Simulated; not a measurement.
# Sn2PrNi2, r2SCAN: a self-consistent calculation at fixed positions

Program: an electronic-structure code (development build), plane waves with its own PAW datasets. The cell matches entry 1539406 of the Crystallography Open Database, at 1.008 times its volume per atom.

## Input

Lengths are in Å, energies in eV and positions fractional. Keys for the starting density, mixing and convergence are left out.

```yaml
crystal:
  lattice:
    - [-2.22043745, 2.22043745, 5.07858014]
    - [2.22043745, -2.22043745, 5.07858014]
    - [2.22043745, 2.22043745, -5.07858014]
  atoms:
    - { symbol: Sn, position: [0.375, 0.375, 0.0] }
    - { symbol: Sn, position: [0.625, 0.625, 0.0] }
    - { symbol: Pr, position: [0.0, 0.0, 0.0] }
    - { symbol: Ni, position: [0.75, 0.25, 0.5] }
    - { symbol: Ni, position: [0.25, 0.75, 0.5] }
kpoints:
  mp_grid: { grid: [5, 5, 6], shift: [0.0, 0.0, 0.0] }
magnetization:
  spin_polarized: true
scf:
  occupations: { method: fermi_dirac, width: 0.0985 }
hamiltonian:
  pseudopotentials: { kind: paw }
  xc: r2scan
basis:
  ecutwfc: 500
```

## Result

- Free energy: -30718.6827 eV per cell, -6143.7365 eV per atom (its zero depends on the PAW datasets)
- Energy extrapolated to zero smearing: -30718.6088 eV per cell
- Valence electrons: 77
- k-points at the start of the run: 48
- Spin: collinear
- Total spin moment of the cell: about 2.2 μB

Electrons near each atom are the smooth valence density's integral over a sphere (radii in Å: Sn 1.40, Pr 1.40, Ni 1.38). The spheres may overlap, only waves up to 11 Å⁻¹ are summed, and the values aren't ionic charges. The spin moments are the program's own, from other spheres that don't overlap.

| Atom | Electrons | Spin moment, μB |
|---|---|---|
| Sn 1 | 12.59 | -0.01 |
| Sn 2 | 12.59 | -0.01 |
| Pr 3 | 10.37 | 2.24 |
| Ni 4 | 17.68 | -0.04 |
| Ni 5 | 17.68 | -0.04 |

Long-wave Fourier components of the smooth valence density, as its integral over the cell times exp(-iG·r), in electrons:

| h k l | d, Å | Re | Im |
|---|---|---|---|
| 1 1 -1 | 5.079 | -23.2 | 0.00 |
| 0 1 0 | 4.069 | -6.48 | 0.00 |
| 0 1 -1 | 4.069 | -6.48 | 0.00 |
| 1 0 0 | 4.069 | -6.48 | 0.00 |
| 1 0 -1 | 4.069 | -6.48 | 0.00 |
| 0 0 1 | 3.140 | -5.04 | 0.00 |
| 1 -1 0 | 3.140 | -5.04 | 0.00 |
| 1 2 -2 | 2.692 | 15.2 | 0.00 |
| 1 2 -1 | 2.692 | 15.2 | 0.00 |
| 2 1 -2 | 2.692 | 15.2 | 0.00 |
| 2 1 -1 | 2.692 | 15.2 | 0.00 |
| 0 2 -1 | 2.671 | 30.4 | 0.00 |
| 1 1 0 | 2.671 | 30.4 | 0.00 |
| 1 1 -2 | 2.671 | 30.4 | 0.00 |

This state isn't known to be the ground state. An open f shell has many self-consistent states, and a run often ends in a higher one.
